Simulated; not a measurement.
# O6NbLaBa2, r2SCAN0: a self-consistent calculation at fixed positions

Program: an electronic-structure code (development build), plane waves with its own PAW datasets. The cell matches entry 1528503 of the Crystallography Open Database, at 0.999 times its volume per atom.

## Input

Lengths are in Å, energies in eV and positions fractional. Keys for the starting density, mixing and convergence are left out.

```yaml
crystal:
  lattice:
    - [3.044624, 3.044174, 4.299821]
    - [3.044624, -3.044174, 4.299821]
    - [3.096858, 3.044174, -4.299821]
  atoms:
    - { symbol: O, position: [0.28, 0.582, 0.302] }
    - { symbol: O, position: [0.72, 0.418, 0.698] }
    - { symbol: Nb, position: [0.5, 0.5, 0.0] }
    - { symbol: La, position: [0.0, 0.5, 0.5] }
    - { symbol: Ba, position: [0.7516, 0.9953, 0.2437] }
    - { symbol: Ba, position: [0.2484, 0.0047, 0.7563] }
    - { symbol: O, position: [0.271, 0.963, 0.192] }
    - { symbol: O, position: [0.229, 0.537, 0.808] }
    - { symbol: O, position: [0.729, 0.037, 0.808] }
    - { symbol: O, position: [0.771, 0.463, 0.192] }
kpoints:
  mp_grid: { grid: [2, 3, 2], shift: [0, 0, 0] }
magnetization:
  spin_polarized: false
scf:
  occupations: { method: fermi_dirac }
hamiltonian:
  pseudopotentials: { kind: paw }
  xc: r2scan0
basis:
  ecutwfc: 500
```

## Result

The hybrid ran on the mesh above. Its free energy and density were then corrected to a 4×4×4 mesh, by adding the change that an r2SCAN run showed between the two meshes.

- Free energy: -26182.2258 eV per cell, -2618.2226 eV per atom (its zero depends on the PAW datasets)
- Valence electrons: 80
- k-points at the start of the run: 8
- Spin: not polarised

Electrons near each atom are the smooth valence density's integral over a sphere (radii in Å: O 0.95, Nb 1.40, La 1.40, Ba 1.40). The spheres may overlap, only waves up to 11 Å⁻¹ are summed, and the values aren't ionic charges.

| Atom | Electrons |
|---|---|
| O 1 | 5.78 |
| O 2 | 5.78 |
| Nb 3 | 11.88 |
| La 4 | 8.32 |
| Ba 5 | 7.33 |
| Ba 6 | 7.33 |
| O 7 | 5.77 |
| O 8 | 5.77 |
| O 9 | 5.77 |
| O 10 | 5.77 |

Long-wave Fourier components of the smooth valence density, as its integral over the cell times exp(-iG·r), in electrons:

| h k l | d, Å | Re | Im |
|---|---|---|---|
| 0 0 1 | 5.012 | 7.31 | 0.00 |
| 1 1 0 | 4.984 | 11.7 | 0.00 |
| 0 1 -1 | 4.969 | -4.34 | 0.00 |
| 1 0 0 | 4.969 | -4.34 | 0.00 |
| 0 1 0 | 4.324 | -13.4 | 0.00 |
| 1 0 1 | 4.324 | -13.4 | 0.00 |
| 1 1 -1 | 4.300 | 14.8 | 0.00 |
| 1 1 1 | 3.071 | 6.02 | 0.00 |
| 0 1 -2 | 3.055 | -8.64 | 0.00 |
| 1 0 -1 | 3.055 | -8.64 | 0.00 |
| 1 -1 1 | 3.044 | 8.45 | 0.00 |
| 1 2 -1 | 3.042 | -12.0 | 0.00 |
| 2 1 0 | 3.042 | -12.0 | 0.00 |
| 0 1 1 | 2.616 | 4.17 | 0.00 |

This state isn't known to be the ground state.
